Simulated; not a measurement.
# In2O4Ga2, a composed functional: a self-consistent calculation at fixed positions

Program: an electronic-structure code (development build), plane waves with its own PAW datasets. The cell is a known structure type with other elements put in, at an estimated volume. It was generated, and needn't be a real material.

## Input

Lengths are in Å, energies in eV and positions fractional. Keys for the starting density, mixing and convergence are left out.

```yaml
crystal:
  lattice:
    - [1.637156, 2.835636, 0.0]
    - [-1.637156, 2.835636, 0.0]
    - [0.0, 0.0, 12.441411]
  atoms:
    - { symbol: In, position: [0.3333, 0.3334, 0.25] }
    - { symbol: In, position: [0.6666, 0.6667, 0.75] }
    - { symbol: O, position: [0.3333, 0.3334, 0.0882] }
    - { symbol: O, position: [0.6666, 0.6667, 0.5882] }
    - { symbol: O, position: [0.3333, 0.3334, 0.4118] }
    - { symbol: O, position: [0.6667, 0.6667, 0.9118] }
    - { symbol: Ga, position: [0.0, 0.0, 0.0] }
    - { symbol: Ga, position: [0.0, 0.0, 0.5] }
kpoints:
  mp_grid: { grid: [6, 6, 2], shift: [0.0, 0.0, 0.5] }
magnetization:
  spin_polarized: false
scf:
  occupations: { method: fermi_dirac }
  lower_state_search: "off"
hamiltonian:
  pseudopotentials: { kind: paw }
  xc: { exchange: { rpbe: 0.57, slater: 0.43 }, correlation: pbe }
basis:
  ecutwfc: 420
```

## Result

- Free energy: -20751.7133 eV per cell, -2593.9642 eV per atom (its zero depends on the PAW datasets)
- Energy extrapolated to zero smearing: -20751.6945 eV per cell
- Valence electrons: 76
- k-points at the start of the run: 36
- Spin: not polarised

Electrons near each atom are the smooth valence density's integral over a sphere (radii in Å: In 1.40, O 0.95, Ga 1.40). The spheres may overlap, only waves up to 11 Å⁻¹ are summed, and the values aren't ionic charges.

| Atom | Electrons |
|---|---|
| In 1 | 11.73 |
| In 2 | 11.73 |
| O 3 | 5.62 |
| O 4 | 5.62 |
| O 5 | 5.62 |
| O 6 | 5.62 |
| Ga 7 | 11.93 |
| Ga 8 | 11.93 |

Long-wave Fourier components of the smooth valence density, as its integral over the cell times exp(-iG·r), in electrons:

| h k l | d, Å | Re | Im |
|---|---|---|---|
| 0 0 2 | 6.221 | 10.9 | 0.00 |
| 0 0 4 | 3.110 | 23.0 | 0.00 |
| 0 1 0 | 2.836 | 1.71 | 0.00 |
| 1 0 0 | 2.836 | 1.71 | 0.00 |
| 1 1 0 | 2.836 | 1.71 | 0.00 |
| 0 1 1 | 2.765 | -19.7 | 0.01 |
| 0 1 -1 | 2.765 | 19.7 | -0.01 |
| 1 0 1 | 2.765 | -19.7 | 0.00 |
| 1 0 -1 | 2.765 | 19.7 | 0.01 |
| 1 1 1 | 2.765 | 19.7 | 0.00 |
| 1 1 -1 | 2.765 | -19.7 | 0.00 |
| 0 1 2 | 2.580 | 19.4 | 0.00 |
| 0 1 -2 | 2.580 | 19.4 | 0.00 |
| 1 0 2 | 2.580 | 19.4 | 0.00 |

This state isn't known to be the ground state.
